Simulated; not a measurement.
# O6Hg4, PBE: a self-consistent calculation at fixed positions

Program: an electronic-structure code (development build), plane waves with its own PAW datasets. The cell is a known structure type with other elements put in, then strained and with its atoms displaced. It was generated, and needn't be a real material.

## Input

Lengths are in Å, energies in eV and positions fractional. Keys for the starting density, mixing and convergence are left out.

```yaml
crystal:
  lattice:
    - [-4.284047, -0.101166, 2.548321]
    - [4.246087, -0.022352, 2.483099]
    - [0.038148, 6.257741, 2.361876]
  atoms:
    - { symbol: O, position: [0.613463, 0.626179, 0.989286] }
    - { symbol: O, position: [0.381252, 0.87787, 0.493038] }
    - { symbol: Hg, position: [0.781753, 0.130256, 0.095219] }
    - { symbol: Hg, position: [0.227489, 0.872796, 0.896723] }
    - { symbol: Hg, position: [0.893169, 0.022687, 0.608889] }
    - { symbol: Hg, position: [0.617726, 0.488801, 0.388246] }
    - { symbol: O, position: [0.201346, 0.563592, 0.238479] }
    - { symbol: O, position: [0.810991, 0.447806, 0.754886] }
    - { symbol: O, position: [0.300768, 0.463083, 0.74279] }
    - { symbol: O, position: [0.193466, 0.061137, 0.245858] }
kpoints:
  mp_grid: { grid: [4, 5, 3], shift: [0.0, 0.5, 0.5] }
magnetization:
  spin_polarized: false
scf:
  occupations: { method: fermi_dirac, width: 0.048 }
  lower_state_search: "off"
hamiltonian:
  pseudopotentials: { kind: paw }
  xc: pbe
basis:
  ecutwfc: 420
```

## Result

- Free energy: -58636.3059 eV per cell, -5863.6306 eV per atom (its zero depends on the PAW datasets)
- Energy extrapolated to zero smearing: -58636.2866 eV per cell
- Valence electrons: 116
- k-points at the start of the run: 31
- Spin: not polarised

Electrons near each atom are the smooth valence density's integral over a sphere (radii in Å: O 0.95, Hg 1.40). The spheres may overlap, only waves up to 11 Å⁻¹ are summed, and the values aren't ionic charges.

| Atom | Electrons |
|---|---|
| O 1 | 5.30 |
| O 2 | 5.29 |
| Hg 3 | 18.36 |
| Hg 4 | 18.35 |
| Hg 5 | 18.34 |
| Hg 6 | 18.33 |
| O 7 | 5.30 |
| O 8 | 5.31 |
| O 9 | 5.30 |
| O 10 | 5.30 |

Long-wave Fourier components of the smooth valence density, as its integral over the cell times exp(-iG·r), in electrons:

| h k l | d, Å | Re | Im |
|---|---|---|---|
| 0 0 1 | 6.313 | 1.95 | 0.62 |
| 1 -1 0 | 4.264 | 2.31 | 1.49 |
| 1 0 0 | 4.186 | 1.91 | 9.81 |
| 0 1 0 | 4.114 | 11.2 | 0.97 |
| 1 0 1 | 4.056 | 11.9 | 3.09 |
| 0 1 1 | 4.033 | 0.23 | 11.7 |
| 1 -1 -1 | 3.563 | -19.0 | 1.60 |
| 1 -1 1 | 3.505 | -19.2 | -0.36 |
| 0 0 2 | 3.156 | 4.05 | 0.49 |
| 1 0 -1 | 3.108 | -3.53 | -16.1 |
| 0 1 -1 | 3.059 | 15.4 | -5.91 |
| 0 1 2 | 2.961 | -4.20 | -16.3 |
| 1 0 2 | 2.953 | 13.1 | -7.68 |
| 1 -1 -2 | 2.559 | -33.2 | 1.56 |

This state isn't known to be the ground state.
